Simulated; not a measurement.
# CuBr, r2SCAN: a self-consistent calculation at fixed positions

Program: an electronic-structure code (development build), plane waves with its own PAW datasets. The cell is a known structure type with other elements put in, at an estimated volume. It was generated, and needn't be a real material.

## Input

Lengths are in Å, energies in eV and positions fractional. Keys for the starting density, mixing and convergence are left out.

```yaml
crystal:
  lattice:
    - [0.0, 2.85867698, 2.85867698]
    - [2.85867698, 0.0, 2.85867698]
    - [2.85867698, 2.85867698, 0.0]
  atoms:
    - { symbol: Cu, position: [0.0, 0.0, 0.0] }
    - { symbol: Br, position: [0.25, 0.25, 0.25] }
kpoints:
  mp_grid: { grid: [5, 5, 5], shift: [0.0, 0.0, 0.0] }
magnetization:
  spin_polarized: false
scf:
  occupations: { method: fermi_dirac }
  lower_state_search: "off"
hamiltonian:
  pseudopotentials: { kind: paw }
  xc: r2scan
basis:
  ecutwfc: 500
```

## Result

- Free energy: -9424.7458 eV per cell, -4712.3729 eV per atom (its zero depends on the PAW datasets)
- Energy extrapolated to zero smearing: -9424.7454 eV per cell
- Valence electrons: 26
- k-points at the start of the run: 10
- Spin: not polarised

Electrons near each atom are the smooth valence density's integral over a sphere (radii in Å: Cu 1.40, Br 1.40). The spheres may overlap, only waves up to 11 Å⁻¹ are summed, and the values aren't ionic charges.

| Atom | Electrons |
|---|---|
| Cu 1 | 18.44 |
| Br 2 | 6.18 |

Long-wave Fourier components of the smooth valence density, as its integral over the cell times exp(-iG·r), in electrons:

| h k l | d, Å | Re | Im |
|---|---|---|---|
| 0 0 1 | 3.301 | 15.2 | -3.33 |
| 0 1 0 | 3.301 | 15.2 | -3.33 |
| 1 0 0 | 3.301 | 15.2 | -3.33 |
| 1 1 1 | 3.301 | 15.2 | 3.33 |
| 0 1 1 | 2.859 | 11.7 | 0.00 |
| 1 0 1 | 2.859 | 11.7 | 0.00 |
| 1 1 0 | 2.859 | 11.7 | 0.00 |
| 1 2 1 | 2.021 | 12.4 | 0.00 |
| 2 1 1 | 2.021 | 12.4 | 0.00 |
| 0 1 -1 | 2.021 | 12.4 | 0.00 |
| 1 0 -1 | 2.021 | 12.4 | 0.00 |
| 1 1 2 | 2.021 | 12.4 | 0.00 |
| 1 -1 0 | 2.021 | 12.4 | 0.00 |
| 0 1 2 | 1.724 | 10.1 | 0.19 |

This state isn't known to be the ground state.
